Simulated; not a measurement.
# SrAg2Si2, PBE: a self-consistent calculation at fixed positions

Program: an electronic-structure code (development build), plane waves with its own PAW datasets. The cell is a known structure type with other elements put in, then strained and with its atoms displaced. It was generated, and needn't be a real material.

## Input

Lengths are in Å, energies in eV and positions fractional. Keys for the starting density, mixing and convergence are left out.

```yaml
crystal:
  lattice:
    - [-0.015376, 4.349958, -0.134573]
    - [4.404375, -0.015376, 0.119939]
    - [2.036754, 2.344285, -5.731696]
  atoms:
    - { symbol: Sr, position: [0.058577, 0.005239, 0.965034] }
    - { symbol: Ag, position: [0.731966, 0.268868, 0.501692] }
    - { symbol: Ag, position: [0.218536, 0.713351, 0.519989] }
    - { symbol: Si, position: [0.382223, 0.403941, 0.231604] }
    - { symbol: Si, position: [0.651239, 0.64021, 0.722157] }
kpoints:
  mp_grid: { grid: [5, 4, 3], shift: [0.0, 0.0, 0.5] }
magnetization:
  spin_polarized: false
scf:
  occupations: { method: gaussian, width: 0.19 }
  lower_state_search: "off"
hamiltonian:
  pseudopotentials: { kind: paw }
  xc: pbe
basis:
  ecutwfc: 420
```

## Result

- Free energy: -19997.3031 eV per cell, -3999.4606 eV per atom (its zero depends on the PAW datasets)
- Energy extrapolated to zero smearing: -19997.2815 eV per cell
- Valence electrons: 56
- k-points at the start of the run: 31
- Spin: not polarised

Electrons near each atom are the smooth valence density's integral over a sphere (radii in Å: Sr 1.40, Ag 1.40, Si 1.40). The spheres may overlap, only waves up to 11 Å⁻¹ are summed, and the values aren't ionic charges.

| Atom | Electrons |
|---|---|
| Sr 1 | 8.03 |
| Ag 2 | 18.21 |
| Ag 3 | 18.28 |
| Si 4 | 3.10 |
| Si 5 | 3.45 |

Long-wave Fourier components of the smooth valence density, as its integral over the cell times exp(-iG·r), in electrons:

| h k l | d, Å | Re | Im |
|---|---|---|---|
| 0 0 1 | 5.710 | -26.1 | 3.95 |
| 0 1 0 | 4.182 | -1.97 | -0.08 |
| 1 0 1 | 4.146 | 3.67 | -1.04 |
| 0 1 1 | 4.032 | 6.94 | 1.09 |
| 1 0 0 | 3.979 | 4.35 | -1.74 |
| 1 -1 0 | 3.098 | -18.7 | -4.06 |
| 1 1 1 | 3.084 | -18.3 | -4.72 |
| 0 1 -1 | 2.959 | 11.4 | -0.79 |
| 1 0 2 | 2.954 | 4.11 | 0.54 |
| 0 0 2 | 2.855 | 26.0 | -2.00 |
| 1 -1 1 | 2.822 | 28.0 | 0.32 |
| 0 1 2 | 2.804 | 3.71 | 1.96 |
| 1 0 -1 | 2.779 | 2.33 | -3.17 |
| 1 1 2 | 2.720 | 27.1 | 1.93 |

This state isn't known to be the ground state.
